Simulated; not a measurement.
# Ag6CdPd, PBE with spin-orbit coupling: a self-consistent calculation at fixed positions

Program: an electronic-structure code (development build), plane waves with its own PAW datasets. The cell is a known structure type with other elements put in, at an estimated volume. It was generated, and needn't be a real material.

## Input

Lengths are in Å, energies in eV and positions fractional. Keys for the starting density, mixing and convergence are left out.

```yaml
crystal:
  lattice:
    - [5.899134, 0.0, 0.0]
    - [-2.949567, 5.108801, 0.0]
    - [-2.949567, 1.702934, 5.570118]
  atoms:
    - { symbol: Ag, position: [0.25, 0.083, 0.751] }
    - { symbol: Ag, position: [0.917, 0.416, 0.751] }
    - { symbol: Ag, position: [0.584, 0.75, 0.751] }
    - { symbol: Ag, position: [0.75, 0.917, 0.249] }
    - { symbol: Ag, position: [0.083, 0.584, 0.249] }
    - { symbol: Ag, position: [0.416, 0.25, 0.249] }
    - { symbol: Cd, position: [0.5, 0.5, 0.5] }
    - { symbol: Pd, position: [0.0, 0.0, 0.0], spin: 1, spin_axis: [-0.45177, 0.26083, 0.85315] }
kpoints:
  mp_grid: { grid: [4, 4, 3], shift: [0.5, 0.5, 0.0] }
magnetization:
  noncollinear: true
  spin_orbit: true
scf:
  occupations: { method: gaussian, width: 0.0246 }
hamiltonian:
  pseudopotentials: { kind: paw_fr }
  xc: pbe
basis:
  ecutwfc: 420
```

## Result

- Free energy: -60782.3980 eV per cell, -7597.7997 eV per atom (its zero depends on the PAW datasets)
- Energy extrapolated to zero smearing: -60782.3975 eV per cell
- Valence electrons: 152
- k-points at the start of the run: 24
- Spin: spinor wavefunctions, with every site's spin moment under 0.01 μB

Electrons near each atom are the smooth valence density's integral over a sphere (radii in Å: Ag 1.40, Cd 1.40, Pd 1.40). The spheres may overlap, only waves up to 11 Å⁻¹ are summed, and the values aren't ionic charges.

| Atom | Electrons |
|---|---|
| Ag 1 | 18.12 |
| Ag 2 | 18.13 |
| Ag 3 | 18.13 |
| Ag 4 | 18.12 |
| Ag 5 | 18.13 |
| Ag 6 | 18.13 |
| Cd 7 | 19.50 |
| Pd 8 | 17.89 |

Long-wave Fourier components of the smooth valence density, as its integral over the cell times exp(-iG·r), in electrons:

| h k l | d, Å | Re | Im |
|---|---|---|---|
| 0 0 1 | 5.570 | -1.16 | 0.00 |
| 0 1 0 | 4.886 | -1.67 | 0.00 |
| 1 -1 -1 | 4.886 | -1.65 | 0.00 |
| 1 0 0 | 4.886 | -1.67 | 0.00 |
| 0 1 1 | 4.359 | 30.9 | 0.00 |
| 1 0 -1 | 4.359 | 30.9 | 0.00 |
| 1 -1 0 | 4.359 | 30.8 | 0.00 |
| 0 1 -1 | 3.234 | 26.2 | 0.00 |
| 1 0 1 | 3.234 | 26.3 | 0.00 |
| 1 -1 -2 | 3.234 | 26.3 | 0.00 |
| 1 1 0 | 2.950 | -12.6 | 0.00 |
| 1 -2 -1 | 2.950 | -12.6 | 0.00 |
| 2 -1 -1 | 2.950 | -12.6 | 0.00 |
| 0 1 2 | 2.797 | -1.84 | 0.00 |

This state isn't known to be the ground state.
